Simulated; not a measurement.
# Cu4Ca2S4, PBE: a self-consistent calculation at fixed positions

Program: an electronic-structure code (development build), plane waves with its own PAW datasets. The cell is strained, with displaced atoms. It was generated, and needn't be a real material.

## Input

Lengths are in Å, energies in eV and positions fractional. Keys for the starting density, mixing and convergence are left out.

```yaml
crystal:
  lattice:
    - [5.945183, 3.443195, 0.001579]
    - [-1.982795, 3.445044, -0.010833]
    - [0.010274, -0.014777, 6.558966]
  atoms:
    - { symbol: Cu, position: [0.170326, 0.515537, 0.364664] }
    - { symbol: Cu, position: [0.65767, 0.993722, 0.378835] }
    - { symbol: Cu, position: [0.328943, 0.021708, 0.611498] }
    - { symbol: Cu, position: [0.83414, 0.521088, 0.612785] }
    - { symbol: Ca, position: [0.000697, 0.989232, 0.012763] }
    - { symbol: Ca, position: [0.502384, 0.501572, 0.993041] }
    - { symbol: S, position: [0.174363, 0.522724, 0.757316] }
    - { symbol: S, position: [0.66589, 0.992728, 0.747768] }
    - { symbol: S, position: [0.350729, 0.967857, 0.256067] }
    - { symbol: S, position: [0.839256, 0.478909, 0.251542] }
kpoints:
  mp_grid: { grid: [3, 5, 3], shift: [0.0, 0.0, 0.5] }
magnetization:
  spin_polarized: false
scf:
  occupations: { method: fermi_dirac }
  lower_state_search: "off"
hamiltonian:
  pseudopotentials: { kind: paw }
  xc: pbe
basis:
  ecutwfc: 420
```

## Result

- Free energy: -33751.7863 eV per cell, -3375.1786 eV per atom (its zero depends on the PAW datasets)
- Energy extrapolated to zero smearing: -33751.7862 eV per cell
- Valence electrons: 120
- k-points at the start of the run: 23
- Spin: not polarised

Electrons near each atom are the smooth valence density's integral over a sphere (radii in Å: Cu 1.40, Ca 1.40, S 1.32). The spheres may overlap, only waves up to 11 Å⁻¹ are summed, and the values aren't ionic charges.

| Atom | Electrons |
|---|---|
| Cu 1 | 18.51 |
| Cu 2 | 18.59 |
| Cu 3 | 18.52 |
| Cu 4 | 18.48 |
| Ca 5 | 8.51 |
| Ca 6 | 8.52 |
| S 7 | 5.44 |
| S 8 | 5.46 |
| S 9 | 5.52 |
| S 10 | 5.48 |

Long-wave Fourier components of the smooth valence density, as its integral over the cell times exp(-iG·r), in electrons:

| h k l | d, Å | Re | Im |
|---|---|---|---|
| 1 0 0 | 6.870 | -1.26 | -0.86 |
| 0 0 1 | 6.559 | -34.9 | -2.89 |
| 1 0 1 | 4.745 | 0.19 | -0.46 |
| 1 0 -1 | 4.743 | 2.24 | 0.01 |
| 0 1 0 | 3.975 | 0.01 | 3.69 |
| 1 1 0 | 3.445 | -26.6 | 2.28 |
| 1 -1 0 | 3.437 | -23.4 | -2.30 |
| 2 0 0 | 3.435 | -23.8 | -0.48 |
| 0 1 -1 | 3.408 | -2.64 | -0.99 |
| 0 1 1 | 3.391 | -0.21 | -0.77 |
| 0 0 2 | 3.279 | 3.42 | 0.29 |
| 1 1 -1 | 3.055 | 11.0 | 2.29 |
| 1 -1 1 | 3.050 | 57.4 | 8.58 |
| 1 1 1 | 3.044 | 58.5 | -0.83 |

This state isn't known to be the ground state.
